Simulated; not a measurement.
# IrNY2O5, r2SCAN: a self-consistent calculation at fixed positions

Program: an electronic-structure code (development build), plane waves with its own PAW datasets. The cell is disordered. It was generated, and needn't be a real material.

## Input

Lengths are in Å, energies in eV and positions fractional. Keys for the starting density, mixing and convergence are left out.

```yaml
crystal:
  lattice:
    - [4.658274, 1.1401, -0.140852]
    - [-0.961452, 4.582746, 1.107424]
    - [-0.956121, 0.076381, 5.075287]
  atoms:
    - { symbol: Ir, position: [0.674948, 0.262666, 0.52643] }
    - { symbol: "N", position: [0.058031, 0.581222, 0.532679] }
    - { symbol: "Y", position: [0.833419, 0.040246, 0.131304] }
    - { symbol: "Y", position: [0.531909, 0.680464, 0.760618] }
    - { symbol: O, position: [0.906014, 0.507516, 0.233581] }
    - { symbol: O, position: [0.224625, 0.314044, 0.279334] }
    - { symbol: O, position: [0.045887, 0.779017, 0.793905] }
    - { symbol: O, position: [0.323573, 0.21681, 0.734928] }
    - { symbol: O, position: [0.275194, 0.94546, 0.002225] }
kpoints:
  mp_grid: { grid: [4, 4, 4], shift: [0.0, 0.0, 0.5] }
magnetization:
  spin_polarized: false
scf:
  occupations: { method: cold, width: 0.0123 }
  lower_state_search: "off"
hamiltonian:
  pseudopotentials: { kind: paw }
  xc: r2scan
basis:
  ecutwfc: 500
```

## Result

- Free energy: -22883.8536 eV per cell, -2542.6504 eV per atom (its zero depends on the PAW datasets)
- Energy extrapolated to zero smearing: -22883.8536 eV per cell
- Valence electrons: 74
- k-points at the start of the run: 32
- Spin: not polarised

Electrons near each atom are the smooth valence density's integral over a sphere (radii in Å: Ir 1.40, N 1.02, Y 1.40, O 0.95). The spheres may overlap, only waves up to 11 Å⁻¹ are summed, and the values aren't ionic charges.

| Atom | Electrons |
|---|---|
| Ir 1 | 16.05 |
| N 2 | 4.57 |
| Y 3 | 8.88 |
| Y 4 | 8.90 |
| O 5 | 5.64 |
| O 6 | 5.50 |
| O 7 | 5.52 |
| O 8 | 5.49 |
| O 9 | 5.51 |

Long-wave Fourier components of the smooth valence density, as its integral over the cell times exp(-iG·r), in electrons:

| h k l | d, Å | Re | Im |
|---|---|---|---|
| 0 0 1 | 4.840 | -6.07 | 5.00 |
| 1 0 0 | 4.678 | 1.29 | 4.77 |
| 0 1 0 | 4.605 | -0.87 | -9.13 |
| 0 1 1 | 3.955 | 3.24 | 14.0 |
| 1 0 -1 | 3.810 | 0.03 | 2.38 |
| 1 1 0 | 3.436 | 3.55 | 5.20 |
| 1 -1 -1 | 3.190 | 2.43 | 1.48 |
| 1 -1 0 | 3.147 | -6.25 | -7.61 |
| 1 0 1 | 3.044 | 7.98 | -17.2 |
| 0 1 -1 | 2.939 | 18.4 | 10.2 |
| 1 1 1 | 2.875 | -2.10 | -2.43 |
| 1 1 -1 | 2.734 | -2.40 | -12.2 |
| 0 1 2 | 2.454 | 0.95 | -7.57 |
| 0 0 2 | 2.420 | -4.74 | -5.53 |

This state isn't known to be the ground state.
